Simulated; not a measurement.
# Os2B4, PBE with spin-orbit coupling: a self-consistent calculation at fixed positions

Program: an electronic-structure code (development build), plane waves with its own PAW datasets. The cell is strained, with displaced atoms. It was generated, and needn't be a real material.

## Input

Lengths are in Å, energies in eV and positions fractional. Keys for the starting density, mixing and convergence are left out.

```yaml
crystal:
  lattice:
    - [4.926612, -0.010845, -0.011775]
    - [-0.00665, 2.80451, -0.060918]
    - [-0.010246, -0.086455, 4.122552]
  atoms:
    - { symbol: Os, position: [0.02814, 0.936627, 0.135478], spin: 2, spin_axis: [-0.00248, -0.02097, 0.99978] }
    - { symbol: Os, position: [0.485131, 0.486381, 0.914077], spin: 2, spin_axis: [-0.00248, -0.02097, 0.99978] }
    - { symbol: B, position: [0.803605, 0.985186, 0.669915] }
    - { symbol: B, position: [0.161227, 0.961201, 0.662076] }
    - { symbol: B, position: [0.300107, 0.506153, 0.394316] }
    - { symbol: B, position: [0.702746, 0.513968, 0.318265] }
kpoints:
  mp_grid: { grid: [4, 6, 5], shift: [0.0, 0.0, 0.5] }
magnetization:
  noncollinear: true
  spin_orbit: true
scf:
  occupations: { method: cold, width: 0.1565 }
hamiltonian:
  pseudopotentials: { kind: paw_fr }
  xc: pbe
basis:
  ecutwfc: 420
```

## Result

- Free energy: -23450.1067 eV per cell, -3908.3511 eV per atom (its zero depends on the PAW datasets)
- Energy extrapolated to zero smearing: -23450.1072 eV per cell
- Valence electrons: 44
- k-points at the start of the run: 120
- Spin: spinor wavefunctions, with every site's spin moment under 0.01 μB

Electrons near each atom are the smooth valence density's integral over a sphere (radii in Å: Os 1.40, B 1.15). The spheres may overlap, only waves up to 11 Å⁻¹ are summed, and the values aren't ionic charges.

| Atom | Electrons |
|---|---|
| Os 1 | 15.45 |
| Os 2 | 15.33 |
| B 3 | 3.04 |
| B 4 | 3.39 |
| B 5 | 3.28 |
| B 6 | 3.20 |

Long-wave Fourier components of the smooth valence density, as the integral over the cell of the density times exp(-iG·r), in electrons:

| h k l | d, Å | Re | Im |
|---|---|---|---|
| 1 0 0 | 4.926 | 0.42 | -3.23 |
| 0 0 1 | 4.120 | 13.4 | -2.40 |
| 1 0 -1 | 3.168 | -1.58 | 8.85 |
| 1 0 1 | 3.152 | -2.63 | -11.4 |
| 0 1 0 | 2.803 | -0.67 | 3.17 |
| 2 0 0 | 2.463 | 11.1 | -1.44 |
| 1 -1 0 | 2.441 | 14.2 | -3.84 |
| 1 1 0 | 2.431 | 15.1 | 3.00 |
| 0 1 -1 | 2.365 | -3.66 | 6.33 |
| 0 1 1 | 2.272 | 0.56 | -4.17 |
| 1 -1 1 | 2.133 | 5.15 | -2.81 |
| 1 1 -1 | 2.131 | 7.90 | 2.40 |
| 2 0 -1 | 2.119 | 11.1 | 0.54 |
| 2 0 1 | 2.110 | 7.15 | -1.43 |

This state isn't known to be the ground state.
